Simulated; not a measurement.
# F8Mn4, PBE: a self-consistent calculation at fixed positions

Program: an electronic-structure code (development build), plane waves with its own PAW datasets. The cell is a slab in vacuum. It was generated, and needn't be a real material.

## Input

Lengths are in Å, energies in eV and positions fractional. Keys for the starting density, mixing and convergence are left out.

```yaml
crystal:
  lattice:
    - [5.228566, 0.0, 0.0]
    - [-0.004397, -5.177262, 0.0]
    - [0.0, 0.0, 17.200753]
  atoms:
    - { symbol: F, position: [0.199559, 0.198161, 0.056549] }
    - { symbol: F, position: [0.801282, 0.183228, 0.28563] }
    - { symbol: F, position: [0.794672, 0.788956, 0.061013] }
    - { symbol: F, position: [0.204593, 0.765237, 0.289793] }
    - { symbol: Mn, position: [0.001084, 0.992111, 0.16833] }
    - { symbol: Mn, position: [0.982918, 0.491194, 0.018712] }
    - { symbol: Mn, position: [0.476841, 0.978456, 0.014945] }
    - { symbol: Mn, position: [0.499147, 0.502531, 0.167873] }
    - { symbol: F, position: [0.302574, 0.285848, 0.259511] }
    - { symbol: F, position: [0.700908, 0.276134, 0.087655] }
    - { symbol: F, position: [0.706697, 0.691715, 0.261174] }
    - { symbol: F, position: [0.307831, 0.69689, 0.081962] }
kpoints:
  mp_grid: { grid: [4, 4, 1], shift: [0.0, 0.5, 0.0] }
magnetization:
  spin_polarized: false
scf:
  occupations: { method: fermi_dirac }
  lower_state_search: "off"
hamiltonian:
  pseudopotentials: { kind: paw }
  xc: pbe
basis:
  ecutwfc: 420
```

## Result

- Free energy: -22041.3448 eV per cell, -1836.7787 eV per atom (its zero depends on the PAW datasets)
- Energy extrapolated to zero smearing: -22040.6518 eV per cell
- Valence electrons: 116
- k-points at the start of the run: 8
- Spin: not polarised

Electrons near each atom are the smooth valence density's integral over a sphere (radii in Å: F 0.96, Mn 1.40). The spheres may overlap, only waves up to 11 Å⁻¹ are summed, and the values aren't ionic charges.

| Atom | Electrons |
|---|---|
| F 1 | 6.70 |
| F 2 | 6.42 |
| F 3 | 6.69 |
| F 4 | 6.41 |
| Mn 5 | 13.49 |
| Mn 6 | 14.18 |
| Mn 7 | 14.17 |
| Mn 8 | 13.89 |
| F 9 | 6.46 |
| F 10 | 6.66 |
| F 11 | 6.46 |
| F 12 | 6.68 |

Long-wave Fourier components of the smooth valence density, as its integral over the cell times exp(-iG·r), in electrons:

| h k l | d, Å | Re | Im |
|---|---|---|---|
| 0 0 1 | 17.201 | 64.2 | -68.4 |
| 0 0 2 | 8.600 | 3.93 | -42.7 |
| 0 0 3 | 5.734 | 15.7 | -9.46 |
| 1 0 0 | 5.229 | -0.33 | -0.41 |
| 0 1 0 | 5.177 | -0.16 | 2.02 |
| 1 0 1 | 5.003 | -0.40 | 0.06 |
| 1 0 -1 | 5.003 | -1.14 | -0.98 |
| 0 1 1 | 4.958 | 0.90 | 2.21 |
| 0 1 -1 | 4.958 | -0.83 | -0.09 |
| 1 0 2 | 4.468 | 1.59 | 0.77 |
| 1 0 -2 | 4.468 | 0.32 | -2.90 |
| 0 1 2 | 4.436 | 1.95 | 2.53 |
| 0 1 -2 | 4.436 | 1.73 | -1.18 |
| 0 0 4 | 4.300 | 24.8 | -24.9 |

This state isn't known to be the ground state.
